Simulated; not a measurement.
# Re2Ag2O8, PBE: a self-consistent calculation at fixed positions

Program: an electronic-structure code (development build), plane waves with its own PAW datasets. The cell is disordered. It was generated, and needn't be a real material.

## Input

Lengths are in Å, energies in eV and positions fractional. Keys for the starting density, mixing and convergence are left out.

```yaml
crystal:
  lattice:
    - [5.185244, 0.236307, -0.516195]
    - [-0.283885, 5.990328, 0.244519]
    - [1.135355, 0.324666, 6.0614]
  atoms:
    - { symbol: Re, position: [0.819029, 0.380126, 0.838618] }
    - { symbol: Re, position: [0.978813, 0.574636, 0.290357] }
    - { symbol: Ag, position: [0.476908, 0.265364, 0.294699] }
    - { symbol: Ag, position: [0.457183, 0.77125, 0.515343] }
    - { symbol: O, position: [0.096154, 0.002824, 0.236856] }
    - { symbol: O, position: [0.744175, 0.941381, 0.138033] }
    - { symbol: O, position: [0.84651, 0.110078, 0.519738] }
    - { symbol: O, position: [0.255937, 0.608479, 0.897297] }
    - { symbol: O, position: [0.49849, 0.938259, 0.886564] }
    - { symbol: O, position: [0.521022, 0.670431, 0.106761] }
    - { symbol: O, position: [0.358038, 0.370609, 0.689848] }
    - { symbol: O, position: [0.238569, 0.176101, 0.959393] }
kpoints:
  mp_grid: { grid: [4, 3, 3], shift: [0.0, 0.5, 0.5] }
magnetization:
  spin_polarized: false
scf:
  occupations: { method: fermi_dirac }
  lower_state_search: "off"
hamiltonian:
  pseudopotentials: { kind: paw }
  xc: pbe
basis:
  ecutwfc: 420
```

## Result

- Free energy: -41415.3752 eV per cell, -3451.2813 eV per atom (its zero depends on the PAW datasets)
- Energy extrapolated to zero smearing: -41415.1064 eV per cell
- Valence electrons: 116
- k-points at the start of the run: 19
- Spin: not polarised

Electrons near each atom are the smooth valence density's integral over a sphere (radii in Å: Re 1.40, Ag 1.40, O 0.95). The spheres may overlap, only waves up to 11 Å⁻¹ are summed, and the values aren't ionic charges.

| Atom | Electrons |
|---|---|
| Re 1 | 12.66 |
| Re 2 | 12.75 |
| Ag 3 | 17.74 |
| Ag 4 | 17.70 |
| O 5 | 5.21 |
| O 6 | 5.20 |
| O 7 | 5.22 |
| O 8 | 5.22 |
| O 9 | 5.16 |
| O 10 | 5.22 |
| O 11 | 5.25 |
| O 12 | 5.18 |

Long-wave Fourier components of the smooth valence density, as the integral over the cell of the density times exp(-iG·r), in electrons:

| h k l | d, Å | Re | Im |
|---|---|---|---|
| 0 0 1 | 6.129 | -3.34 | -15.1 |
| 0 1 0 | 5.980 | -7.74 | -3.15 |
| 1 0 0 | 5.196 | -21.6 | -1.86 |
| 0 1 1 | 4.474 | -1.05 | -11.5 |
| 1 0 1 | 4.149 | 9.81 | 1.01 |
| 0 1 -1 | 4.110 | -2.29 | -2.45 |
| 1 -1 0 | 3.948 | -9.80 | 4.89 |
| 1 1 0 | 3.897 | -2.53 | -3.49 |
| 1 0 -1 | 3.800 | 8.35 | 0.94 |
| 1 1 1 | 3.486 | 11.4 | 6.04 |
| 1 -1 1 | 3.337 | -14.0 | -15.2 |
| 1 -1 -1 | 3.302 | 19.0 | 3.20 |
| 1 1 -1 | 3.121 | -22.6 | -5.60 |
| 0 0 2 | 3.065 | -6.33 | 12.8 |

This state isn't known to be the ground state.
